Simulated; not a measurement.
# BaTiO3, PBE0: a self-consistent calculation at fixed positions

Program: an electronic-structure code (development build), plane waves with its own PAW datasets. The cell matches entry 1542140 of the Crystallography Open Database, at 0.965 times its volume per atom.

## Input

Lengths are in Å, energies in eV and positions fractional. Keys for the starting density, mixing and convergence are left out.

```yaml
crystal:
  lattice:
    - [3.94853501, 0.0, 0.0]
    - [0.0, 3.94853501, 0.0]
    - [0.0, 0.0, 3.94853501]
  atoms:
    - { symbol: Ba, position: [0.0, 0.0, 0.0], spin: 0.0 }
    - { symbol: Ti, position: [0.5, 0.5, 0.5], spin: 1.0 }
    - { symbol: O, position: [0.0, 0.5, 0.5], spin: 0.0 }
    - { symbol: O, position: [0.5, 0.0, 0.5], spin: 0.0 }
    - { symbol: O, position: [0.5, 0.5, 0.0], spin: 0.0 }
kpoints:
  mp_grid: { grid: [3, 3, 3], shift: [0, 0, 0] }
magnetization:
  spin_polarized: true
scf:
  occupations: { method: fermi_dirac }
hamiltonian:
  pseudopotentials: { kind: paw }
  xc: pbe0
basis:
  ecutwfc: 420
```

## Result

The hybrid ran on the mesh above. Its free energy and density were then corrected to a 5×5×5 mesh, by adding the change that a PBE run showed between the two meshes.

- Free energy: -10162.9428 eV per cell, -2032.5886 eV per atom (its zero depends on the PAW datasets)
- Valence electrons: 40
- k-points at the start of the run: 4
- Spin: collinear, with every site's spin moment under 0.01 μB

Electrons near each atom are the smooth valence density's integral over a sphere (radii in Å: Ba 1.40, Ti 1.40, O 0.95). The spheres may overlap, only waves up to 11 Å⁻¹ are summed, and the values aren't ionic charges.

| Atom | Electrons |
|---|---|
| Ba 1 | 7.47 |
| Ti 2 | 11.81 |
| O 3 | 5.78 |
| O 4 | 5.78 |
| O 5 | 5.78 |

Long-wave Fourier components of the smooth valence density, as its integral over the cell times exp(-iG·r), in electrons:

| h k l | d, Å | Re | Im |
|---|---|---|---|
| 0 0 1 | 3.949 | -8.46 | 0.00 |
| 0 1 0 | 3.949 | -8.46 | 0.00 |
| 1 0 0 | 3.949 | -8.46 | 0.00 |
| 0 1 1 | 2.792 | 5.31 | 0.00 |
| 0 1 -1 | 2.792 | 5.31 | 0.00 |
| 1 0 1 | 2.792 | 5.31 | 0.00 |
| 1 0 -1 | 2.792 | 5.31 | 0.00 |
| 1 1 0 | 2.792 | 5.31 | 0.00 |
| 1 -1 0 | 2.792 | 5.31 | 0.00 |
| 1 1 1 | 2.280 | 7.01 | 0.00 |
| 1 1 -1 | 2.280 | 7.01 | 0.00 |
| 1 -1 1 | 2.280 | 7.01 | 0.00 |
| 1 -1 -1 | 2.280 | 7.01 | 0.00 |
| 0 0 2 | 1.974 | 14.5 | 0.00 |

This state isn't known to be the ground state. A hybrid can settle in a wrong state on a partly filled d or f shell, so these values are doubtful.
